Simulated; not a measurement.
# Cr2Sc2O4, LDA: a self-consistent calculation at fixed positions

Program: an electronic-structure code (development build), plane waves with its own PAW datasets. The cell is a known structure type with other elements put in, at an estimated volume. It was generated, and needn't be a real material.

## Input

Lengths are in Å, energies in eV and positions fractional. Keys for the starting density, mixing and convergence are left out.

```yaml
crystal:
  lattice:
    - [1.587713, 2.749997, 0.0]
    - [-1.587713, 2.749997, 0.0]
    - [0.0, 0.0, 11.256564]
  atoms:
    - { symbol: Cr, position: [0.3333, 0.3334, 0.25], spin: 3, spin_axis: [0.0, 0.0, 1.0] }
    - { symbol: Cr, position: [0.6666, 0.6667, 0.75], spin: -3, spin_axis: [0.0, 0.0, 1.0] }
    - { symbol: Sc, position: [0.0, 0.0, 0.0] }
    - { symbol: Sc, position: [0.0, 0.0, 0.5] }
    - { symbol: O, position: [0.3333, 0.3334, 0.0895] }
    - { symbol: O, position: [0.6666, 0.6667, 0.5895] }
    - { symbol: O, position: [0.3333, 0.3334, 0.4105] }
    - { symbol: O, position: [0.6667, 0.6667, 0.9105] }
kpoints:
  mp_grid: { grid: [7, 7, 2], shift: [0.0, 0.0, 0.0] }
magnetization:
  noncollinear: true
  spin_orbit: false
scf:
  occupations: { method: methfessel_paxton, width: 0.0724 }
hamiltonian:
  pseudopotentials: { kind: paw }
  xc: lda
basis:
  ecutwfc: 420
```

## Result

- Free energy: -13053.2030 eV per cell, -1631.6504 eV per atom (its zero depends on the PAW datasets)
- Energy extrapolated to zero smearing: -13053.2032 eV per cell
- Valence electrons: 74
- k-points at the start of the run: 50
- Spin: spinor wavefunctions
- Total spin moment of the cell: about (0.0, 0.0, -6.5) μB

Electrons near each atom are the smooth valence density's integral over a sphere (radii in Å: Cr 1.40, Sc 1.40, O 0.95). The spheres may overlap, only waves up to 11 Å⁻¹ are summed, and the values aren't ionic charges. The spin moments are the program's own, under a smooth weight round each atom that overlaps its neighbours', so an atom can show some of a neighbour's spin and they needn't add up to the total.

| Atom | Electrons | Spin moment (x, y, z), μB |
|---|---|---|
| Cr 1 | 13.94 | 0.00, 0.00, -2.62 |
| Cr 2 | 13.94 | 0.00, 0.00, -2.62 |
| Sc 3 | 10.24 | 0.00, 0.00, -0.08 |
| Sc 4 | 10.23 | 0.00, 0.00, -0.08 |
| O 5 | 5.81 | 0.00, 0.00, -0.26 |
| O 6 | 5.81 | 0.00, 0.00, -0.26 |
| O 7 | 5.81 | 0.00, 0.00, -0.26 |
| O 8 | 5.81 | 0.00, 0.00, -0.26 |

Long-wave Fourier components of the smooth valence density, as its integral over the cell times exp(-iG·r), in electrons:

| h k l | d, Å | Re | Im |
|---|---|---|---|
| 0 0 2 | 5.628 | 3.15 | 0.00 |
| 0 0 4 | 2.814 | 19.3 | 0.00 |
| 0 1 0 | 2.750 | -5.54 | 0.01 |
| 1 0 0 | 2.750 | -5.54 | 0.00 |
| 1 1 0 | 2.750 | -5.54 | 0.00 |
| 0 1 1 | 2.671 | -22.5 | 0.01 |
| 0 1 -1 | 2.671 | 22.5 | -0.01 |
| 1 0 1 | 2.671 | -22.5 | 0.00 |
| 1 0 -1 | 2.671 | 22.6 | 0.01 |
| 1 1 1 | 2.671 | 22.6 | 0.00 |
| 1 1 -1 | 2.671 | -22.6 | 0.00 |
| 0 1 2 | 2.471 | 15.3 | 0.00 |
| 0 1 -2 | 2.471 | 15.3 | 0.00 |
| 1 0 2 | 2.471 | 15.3 | 0.00 |

This state isn't known to be the ground state.
